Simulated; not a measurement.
# Dy7, a composed functional: a self-consistent calculation at fixed positions

Program: an electronic-structure code (development build), plane waves with its own PAW datasets. The cell is a crystal's, with a point defect. It was generated, and needn't be a real material.

## Input

Lengths are in Å, energies in eV and positions fractional. Keys for the starting density, mixing and convergence are left out.

```yaml
crystal:
  lattice:
    - [6.82578, -0.106193, -0.131236]
    - [-3.504856, 6.328296, -0.157559]
    - [-0.103773, -0.203775, 5.42257]
  atoms:
    - { symbol: Dy, position: [0.16714, 0.822992, 0.26512] }
    - { symbol: Dy, position: [0.652529, 0.342532, 0.227009] }
    - { symbol: Dy, position: [0.638179, 0.792084, 0.245579] }
    - { symbol: Dy, position: [0.363981, 0.174918, 0.708657] }
    - { symbol: Dy, position: [0.354081, 0.610571, 0.73354] }
    - { symbol: Dy, position: [0.8032, 0.107164, 0.782217] }
    - { symbol: Dy, position: [0.837976, 0.667705, 0.732426] }
kpoints:
  mp_grid: { grid: [3, 3, 4], shift: [0.0, 0.0, 0.5] }
magnetization:
  spin_polarized: false
scf:
  occupations: { method: fermi_dirac }
  lower_state_search: "off"
hamiltonian:
  pseudopotentials: { kind: paw }
  xc: { exchange: { b88: 0.46, rpbe: 0.54 }, correlation: pbe }
basis:
  ecutwfc: 420
```

## Result

- Free energy: -74352.8330 eV per cell, -10621.8333 eV per atom (its zero depends on the PAW datasets)
- Energy extrapolated to zero smearing: -74350.3219 eV per cell
- Valence electrons: 140
- k-points at the start of the run: 18
- Spin: not polarised

Electrons near each atom are the smooth valence density's integral over a sphere (radii in Å: Dy 1.40). The spheres may overlap, only waves up to 11 Å⁻¹ are summed, and the values aren't ionic charges.

| Atom | Electrons |
|---|---|
| Dy 1 | 17.95 |
| Dy 2 | 17.97 |
| Dy 3 | 18.02 |
| Dy 4 | 18.01 |
| Dy 5 | 17.99 |
| Dy 6 | 17.93 |
| Dy 7 | 18.04 |

Long-wave Fourier components of the smooth valence density, as its integral over the cell times exp(-iG·r), in electrons:

| h k l | d, Å | Re | Im |
|---|---|---|---|
| 0 1 0 | 6.260 | 2.24 | 18.0 |
| 1 -1 0 | 6.072 | 2.23 | -14.0 |
| 1 0 0 | 5.909 | -19.8 | 16.7 |
| 0 0 1 | 5.409 | -3.28 | 16.1 |
| 0 1 -1 | 4.251 | -14.4 | -0.48 |
| 1 0 -1 | 4.136 | -5.44 | 4.24 |
| 1 -1 1 | 4.039 | -19.0 | 18.2 |
| 1 -1 -1 | 4.038 | 13.1 | -6.47 |
| 0 1 1 | 3.951 | 15.7 | -6.61 |
| 1 0 1 | 3.858 | 7.90 | 13.3 |
| 1 -2 0 | 3.612 | 10.5 | -4.01 |
| 1 1 0 | 3.509 | 13.0 | 9.67 |
| 2 -1 0 | 3.410 | -15.6 | -1.29 |
| 0 2 0 | 3.130 | -33.3 | -18.2 |

This state isn't known to be the ground state.
